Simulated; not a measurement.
# O8Ge2Pb4, r2SCAN: a self-consistent calculation at fixed positions

Program: an electronic-structure code (development build), plane waves with its own PAW datasets. The cell is a known structure type with other elements put in, then strained and with its atoms displaced. It was generated, and needn't be a real material.

## Input

Lengths are in Å, energies in eV and positions fractional. Keys for the starting density, mixing and convergence are left out.

```yaml
crystal:
  lattice:
    - [-3.39246, 5.495825, 0.031758]
    - [3.397436, 0.037523, 5.910206]
    - [3.400117, 5.500596, 0.033077]
  atoms:
    - { symbol: O, position: [0.290017, 0.090798, 0.17422] }
    - { symbol: O, position: [0.793108, 0.067225, 0.230807] }
    - { symbol: O, position: [0.233043, 0.409033, 0.794834] }
    - { symbol: O, position: [0.166923, 0.418106, 0.301824] }
    - { symbol: O, position: [0.704592, 0.920777, 0.815361] }
    - { symbol: O, position: [0.194301, 0.914792, 0.771817] }
    - { symbol: O, position: [0.762135, 0.579458, 0.211328] }
    - { symbol: O, position: [0.832933, 0.582678, 0.693259] }
    - { symbol: Ge, position: [0.127761, 0.243737, 0.130792] }
    - { symbol: Ge, position: [0.87973, 0.75654, 0.871077] }
    - { symbol: Pb, position: [0.457978, 0.260818, 0.438366] }
    - { symbol: Pb, position: [0.802335, 0.253808, 0.803004] }
    - { symbol: Pb, position: [0.548433, 0.743412, 0.556022] }
    - { symbol: Pb, position: [0.207685, 0.748253, 0.203384] }
kpoints:
  mp_grid: { grid: [4, 3, 4], shift: [0.0, 0.0, 0.0] }
magnetization:
  spin_polarized: false
scf:
  occupations: { method: fermi_dirac }
  lower_state_search: "off"
hamiltonian:
  pseudopotentials: { kind: paw }
  xc: r2scan
basis:
  ecutwfc: 500
```

## Result

- Free energy: -60832.7469 eV per cell, -4345.1962 eV per atom (its zero depends on the PAW datasets)
- Energy extrapolated to zero smearing: -60832.7468 eV per cell
- Valence electrons: 132
- k-points at the start of the run: 26
- Spin: not polarised

Electrons near each atom are the smooth valence density's integral over a sphere (radii in Å: O 0.95, Ge 1.40, Pb 1.40). The spheres may overlap, only waves up to 11 Å⁻¹ are summed, and the values aren't ionic charges.

| Atom | Electrons |
|---|---|
| O 1 | 5.80 |
| O 2 | 5.70 |
| O 3 | 5.72 |
| O 4 | 5.73 |
| O 5 | 5.70 |
| O 6 | 5.75 |
| O 7 | 5.74 |
| O 8 | 5.71 |
| Ge 9 | 14.33 |
| Ge 10 | 14.14 |
| Pb 11 | 12.00 |
| Pb 12 | 12.03 |
| Pb 13 | 12.00 |
| Pb 14 | 12.02 |

Long-wave Fourier components of the smooth valence density, as its integral over the cell times exp(-iG·r), in electrons:

| h k l | d, Å | Re | Im |
|---|---|---|---|
| 0 1 0 | 5.909 | -0.39 | -0.10 |
| 1 0 1 | 5.498 | -1.07 | 0.49 |
| 0 1 1 | 5.208 | -6.51 | -0.67 |
| 1 0 0 | 5.201 | 9.35 | -0.10 |
| 0 0 1 | 5.181 | 8.03 | -0.52 |
| 1 -1 0 | 5.177 | 9.40 | 0.18 |
| 1 1 1 | 4.049 | -3.07 | 0.26 |
| 1 -1 1 | 4.002 | 2.66 | -0.68 |
| 1 -1 -1 | 3.396 | 0.32 | 0.36 |
| 0 2 1 | 3.266 | -17.9 | -0.64 |
| 1 1 0 | 3.263 | -15.6 | 0.34 |
| 0 1 -1 | 3.246 | 19.8 | -1.03 |
| 1 -2 0 | 3.245 | -13.7 | 1.88 |
| 1 1 2 | 3.122 | -36.8 | 0.89 |

This state isn't known to be the ground state.
